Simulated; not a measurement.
# O8V4, r2SCAN: a self-consistent calculation at fixed positions

Program: an electronic-structure code (development build), plane waves with its own PAW datasets. The cell is strained, with displaced atoms. It was generated, and needn't be a real material.

## Input

Lengths are in Å, energies in eV and positions fractional. Keys for the starting density, mixing and convergence are left out.

```yaml
crystal:
  lattice:
    - [4.75878756, 3.12917014, 0.0840966]
    - [4.732364, -3.08752427, 0.13520763]
    - [-0.08462497, 0.04030178, -4.67449202]
  atoms:
    - { symbol: O, position: [0.12095, 0.12252197, 0.22532441] }
    - { symbol: O, position: [0.88102143, 0.8742115, 0.77684456] }
    - { symbol: V, position: [0.26336617, 0.73994695, 0.99843205] }
    - { symbol: V, position: [0.73079955, 0.26829415, 0.99991917] }
    - { symbol: V, position: [0.23803352, 0.23709131, 0.4972236] }
    - { symbol: V, position: [0.76432919, 0.75792058, 0.5047309] }
    - { symbol: O, position: [0.37519643, 0.90181317, 0.69049453] }
    - { symbol: O, position: [0.10052364, 0.62436195, 0.31096005] }
    - { symbol: O, position: [0.62601555, 0.09937509, 0.31110574] }
    - { symbol: O, position: [0.89799583, 0.37298683, 0.68589099] }
    - { symbol: O, position: [0.60838597, 0.61181508, 0.20897367] }
    - { symbol: O, position: [0.38877689, 0.39573907, 0.80175967] }
kpoints:
  mp_grid: { grid: [4, 4, 4], shift: [0.5, 0.5, 0.5] }
magnetization:
  spin_polarized: false
scf:
  occupations: { method: fermi_dirac, width: 0.0861 }
  lower_state_search: "off"
hamiltonian:
  pseudopotentials: { kind: paw }
  xc: r2scan
basis:
  ecutwfc: 500
```

## Result

- Free energy: -16222.9357 eV per cell, -1351.9113 eV per atom (its zero depends on the PAW datasets)
- Energy extrapolated to zero smearing: -16222.8158 eV per cell
- Valence electrons: 100
- k-points at the start of the run: 32
- Spin: not polarised

Electrons near each atom are the smooth valence density's integral over a sphere (radii in Å: O 0.95, V 1.40). The spheres may overlap, only waves up to 11 Å⁻¹ are summed, and the values aren't ionic charges.

| Atom | Electrons |
|---|---|
| O 1 | 5.77 |
| O 2 | 5.77 |
| V 3 | 12.31 |
| V 4 | 12.28 |
| V 5 | 13.24 |
| V 6 | 13.27 |
| O 7 | 5.65 |
| O 8 | 5.64 |
| O 9 | 5.63 |
| O 10 | 5.64 |
| O 11 | 5.69 |
| O 12 | 5.69 |

Long-wave Fourier components of the smooth valence density, as the integral over the cell of the density times exp(-iG·r), in electrons:

| h k l | d, Å | Re | Im |
|---|---|---|---|
| 1 0 0 | 5.221 | 0.15 | -0.11 |
| 0 1 0 | 5.177 | -0.10 | 0.26 |
| 1 1 0 | 4.743 | -0.51 | -0.35 |
| 0 0 1 | 4.671 | -3.29 | 0.09 |
| 0 1 -1 | 3.533 | -4.00 | 0.10 |
| 1 0 -1 | 3.496 | -4.99 | -0.39 |
| 1 0 1 | 3.467 | -4.72 | -0.23 |
| 0 1 1 | 3.406 | -4.42 | 0.03 |
| 1 1 -1 | 3.399 | 37.3 | 0.30 |
| 1 1 1 | 3.261 | 34.6 | 0.53 |
| 1 -1 0 | 3.108 | 0.49 | -0.94 |
| 2 1 0 | 2.829 | -8.11 | 0.10 |
| 1 2 0 | 2.808 | -7.82 | -0.43 |
| 2 0 0 | 2.611 | -24.4 | -0.27 |

This state isn't known to be the ground state.
